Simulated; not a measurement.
# Ru2O4, a composed functional: a self-consistent calculation at fixed positions

Program: an electronic-structure code (development build), plane waves with its own PAW datasets. The cell is strained, with displaced atoms. It was generated, and needn't be a real material.

## Input

Lengths are in Å, energies in eV and positions fractional. Keys for the starting density, mixing and convergence are left out.

```yaml
crystal:
  lattice:
    - [4.572119, -0.002138, 0.003848]
    - [-0.002138, 4.572846, -0.00192]
    - [0.002653, -0.001324, 3.155778]
  atoms:
    - { symbol: Ru, position: [0.027551, 0.018674, 0.016589] }
    - { symbol: Ru, position: [0.467422, 0.499803, 0.560817] }
    - { symbol: O, position: [0.305836, 0.323153, 0.010747] }
    - { symbol: O, position: [0.138127, 0.791988, 0.567052] }
    - { symbol: O, position: [0.651892, 0.672167, 0.965411] }
    - { symbol: O, position: [0.793718, 0.162851, 0.478723] }
kpoints:
  mp_grid: { grid: [4, 4, 6], shift: [0.5, 0.5, 0.0] }
magnetization:
  spin_polarized: false
scf:
  occupations: { method: fermi_dirac }
  lower_state_search: "off"
hamiltonian:
  pseudopotentials: { kind: paw }
  xc: { exchange: slater, correlation: pbe }
basis:
  ecutwfc: 420
```

## Result

- Free energy: -13602.6592 eV per cell, -2267.1099 eV per atom (its zero depends on the PAW datasets)
- Energy extrapolated to zero smearing: -13602.5846 eV per cell
- Valence electrons: 56
- k-points at the start of the run: 48
- Spin: not polarised

Electrons near each atom are the smooth valence density's integral over a sphere (radii in Å: Ru 1.40, O 0.95). The spheres may overlap, only waves up to 11 Å⁻¹ are summed, and the values aren't ionic charges.

| Atom | Electrons |
|---|---|
| Ru 1 | 15.84 |
| Ru 2 | 16.24 |
| O 3 | 5.79 |
| O 4 | 5.69 |
| O 5 | 5.69 |
| O 6 | 5.58 |

Long-wave Fourier components of the smooth valence density, as the integral over the cell of the density times exp(-iG·r), in electrons:

| h k l | d, Å | Re | Im |
|---|---|---|---|
| 0 1 0 | 4.573 | -0.75 | -0.96 |
| 1 0 0 | 4.572 | 0.06 | -4.21 |
| 1 -1 0 | 3.235 | 23.2 | 2.16 |
| 1 1 0 | 3.232 | 22.8 | 1.52 |
| 0 0 1 | 3.156 | 0.98 | 4.58 |
| 1 0 1 | 2.599 | 9.85 | -4.78 |
| 0 1 -1 | 2.598 | 12.3 | 2.82 |
| 0 1 1 | 2.596 | 6.17 | -5.27 |
| 1 0 -1 | 2.595 | 7.30 | 1.91 |
| 0 2 0 | 2.286 | 5.36 | -3.07 |
| 2 0 0 | 2.286 | 5.82 | -2.21 |
| 1 -1 1 | 2.261 | 12.1 | 1.08 |
| 1 1 1 | 2.259 | -9.92 | -3.60 |
| 1 1 -1 | 2.257 | -9.10 | -8.54 |

This state isn't known to be the ground state.
